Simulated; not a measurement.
# BaTiAg2Se4, LDA with spin-orbit coupling: a self-consistent calculation at fixed positions

Program: an electronic-structure code (development build), plane waves with its own PAW datasets. The cell is a known structure type with other elements put in, at an estimated volume. It was generated, and needn't be a real material.

## Input

Lengths are in Å, energies in eV and positions fractional. Keys for the starting density, mixing and convergence are left out.

```yaml
crystal:
  lattice:
    - [-3.491692, 3.68013, 4.091405]
    - [3.491692, -3.68013, 4.091405]
    - [3.491692, 3.68013, -4.091405]
  atoms:
    - { symbol: Ba, position: [0.0, 0.0, 0.0] }
    - { symbol: Ti, position: [0.5, 0.5, 0.0], spin: 1, spin_axis: [0.53576, 0.56467, -0.62778] }
    - { symbol: Ag, position: [0.69269, 0.19269, 0.5] }
    - { symbol: Ag, position: [0.30731, 0.80731, 0.5] }
    - { symbol: Se, position: [0.52386, 0.53313, 0.40103] }
    - { symbol: Se, position: [0.1321, 0.12283, 0.59897] }
    - { symbol: Se, position: [0.47614, 0.87717, 0.00927] }
    - { symbol: Se, position: [0.8679, 0.46687, 0.99073] }
kpoints:
  mp_grid: { grid: [4, 4, 4], shift: [0.0, 0.0, 0.0] }
magnetization:
  noncollinear: true
  spin_orbit: true
scf:
  occupations: { method: fermi_dirac }
hamiltonian:
  pseudopotentials: { kind: paw_fr }
  xc: lda
basis:
  ecutwfc: 420
```

## Result

- Free energy: -44696.0962 eV per cell, -5587.0120 eV per atom (its zero depends on the PAW datasets)
- Energy extrapolated to zero smearing: -44696.0831 eV per cell
- Valence electrons: 124
- k-points at the start of the run: 64
- Spin: spinor wavefunctions, with every site's spin moment under 0.01 μB

Electrons near each atom are the smooth valence density's integral over a sphere (radii in Å: Ba 1.40, Ti 1.40, Ag 1.40, Se 1.40). The spheres may overlap, only waves up to 11 Å⁻¹ are summed, and the values aren't ionic charges.

| Atom | Electrons |
|---|---|
| Ba 1 | 7.33 |
| Ti 2 | 10.90 |
| Ag 3 | 18.05 |
| Ag 4 | 18.05 |
| Se 5 | 15.08 |
| Se 6 | 15.08 |
| Se 7 | 15.08 |
| Se 8 | 15.08 |

Long-wave Fourier components of the smooth valence density, as its integral over the cell times exp(-iG·r), in electrons:

| h k l | d, Å | Re | Im |
|---|---|---|---|
| 0 1 -1 | 5.472 | -23.7 | 0.00 |
| 1 0 0 | 5.472 | -23.7 | 0.00 |
| 0 1 0 | 5.312 | 1.11 | 0.00 |
| 1 0 -1 | 5.312 | 1.11 | 0.00 |
| 0 0 1 | 5.066 | -11.2 | 0.00 |
| 1 -1 0 | 5.066 | -11.2 | 0.00 |
| 1 1 -1 | 4.091 | -37.0 | 0.00 |
| 1 -1 1 | 3.680 | 3.49 | 0.00 |
| 1 -1 -1 | 3.492 | -0.12 | 0.00 |
| 0 2 -1 | 3.183 | 28.7 | 34.0 |
| 1 1 0 | 3.183 | 28.7 | -34.0 |
| 1 1 -2 | 3.183 | 28.7 | -34.0 |
| 2 0 -1 | 3.183 | 28.7 | 34.0 |
| 1 0 1 | 3.025 | 9.63 | 23.4 |

This state isn't known to be the ground state.
